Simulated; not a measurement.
# Pd2Eu4Si6, r2SCAN: a self-consistent calculation at fixed positions

Program: an electronic-structure code (development build), plane waves with its own PAW datasets. The cell is a known structure type with other elements put in, then strained and with its atoms displaced. It was generated, and needn't be a real material.

## Input

Lengths are in Å, energies in eV and positions fractional. Keys for the starting density, mixing and convergence are left out.

```yaml
crystal:
  lattice:
    - [5.65979, 0.02641, 0.013275]
    - [-2.807024, 4.817186, 0.085559]
    - [0.020317, 0.162938, 8.598929]
  atoms:
    - { symbol: Pd, position: [0.999347, 0.025803, 0.9891] }
    - { symbol: Pd, position: [0.00367, 0.978587, 0.502308] }
    - { symbol: Eu, position: [0.610907, 0.351384, 0.537183] }
    - { symbol: Eu, position: [0.39243, 0.700627, 0.038428] }
    - { symbol: Eu, position: [0.646342, 0.294915, 0.925807] }
    - { symbol: Eu, position: [0.309613, 0.665681, 0.459083] }
    - { symbol: Si, position: [0.393164, 0.242804, 0.228914] }
    - { symbol: Si, position: [0.150479, 0.297113, 0.732458] }
    - { symbol: Si, position: [0.8436, 0.153812, 0.263055] }
    - { symbol: Si, position: [0.649481, 0.823903, 0.754667] }
    - { symbol: Si, position: [0.877525, 0.737288, 0.249377] }
    - { symbol: Si, position: [0.126623, 0.79612, 0.739649] }
kpoints:
  mp_grid: { grid: [4, 4, 2], shift: [0.5, 0.0, 0.5] }
magnetization:
  spin_polarized: false
scf:
  occupations: { method: fermi_dirac }
  lower_state_search: standard
hamiltonian:
  pseudopotentials: { kind: paw }
  xc: r2scan
basis:
  ecutwfc: 500
```

## Result

- Free energy: -52902.7356 eV per cell, -4408.5613 eV per atom (its zero depends on the PAW datasets)
- Energy extrapolated to zero smearing: -52902.4894 eV per cell
- Valence electrons: 128
- k-points at the start of the run: 16
- Spin: not polarised

Electrons near each atom are the smooth valence density's integral over a sphere (radii in Å: Pd 1.40, Eu 1.40, Si 1.40). The spheres may overlap, only waves up to 11 Å⁻¹ are summed, and the values aren't ionic charges.

| Atom | Electrons |
|---|---|
| Pd 1 | 17.42 |
| Pd 2 | 17.53 |
| Eu 3 | 14.89 |
| Eu 4 | 14.87 |
| Eu 5 | 14.84 |
| Eu 6 | 14.86 |
| Si 7 | 3.23 |
| Si 8 | 3.37 |
| Si 9 | 3.26 |
| Si 10 | 3.34 |
| Si 11 | 3.35 |
| Si 12 | 3.32 |

Long-wave Fourier components of the smooth valence density, as its integral over the cell times exp(-iG·r), in electrons:

| h k l | d, Å | Re | Im |
|---|---|---|---|
| 0 0 1 | 8.594 | -1.53 | 4.35 |
| 1 0 0 | 4.902 | -0.18 | -1.42 |
| 1 -1 0 | 4.863 | 11.9 | -0.56 |
| 0 1 0 | 4.828 | 10.0 | 0.44 |
| 1 0 1 | 4.301 | -10.7 | 4.67 |
| 0 0 2 | 4.297 | 56.2 | 5.43 |
| 0 1 1 | 4.279 | 15.9 | -3.82 |
| 1 -1 -1 | 4.260 | -11.8 | 9.13 |
| 1 0 -1 | 4.217 | 4.39 | 5.64 |
| 1 -1 1 | 4.205 | 6.56 | 9.27 |
| 0 1 -1 | 4.142 | -3.12 | -4.25 |
| 0 1 2 | 3.272 | 13.1 | 3.57 |
| 1 0 2 | 3.269 | -0.79 | -2.03 |
| 1 -1 -2 | 3.245 | 7.91 | 6.46 |

This state isn't known to be the ground state.
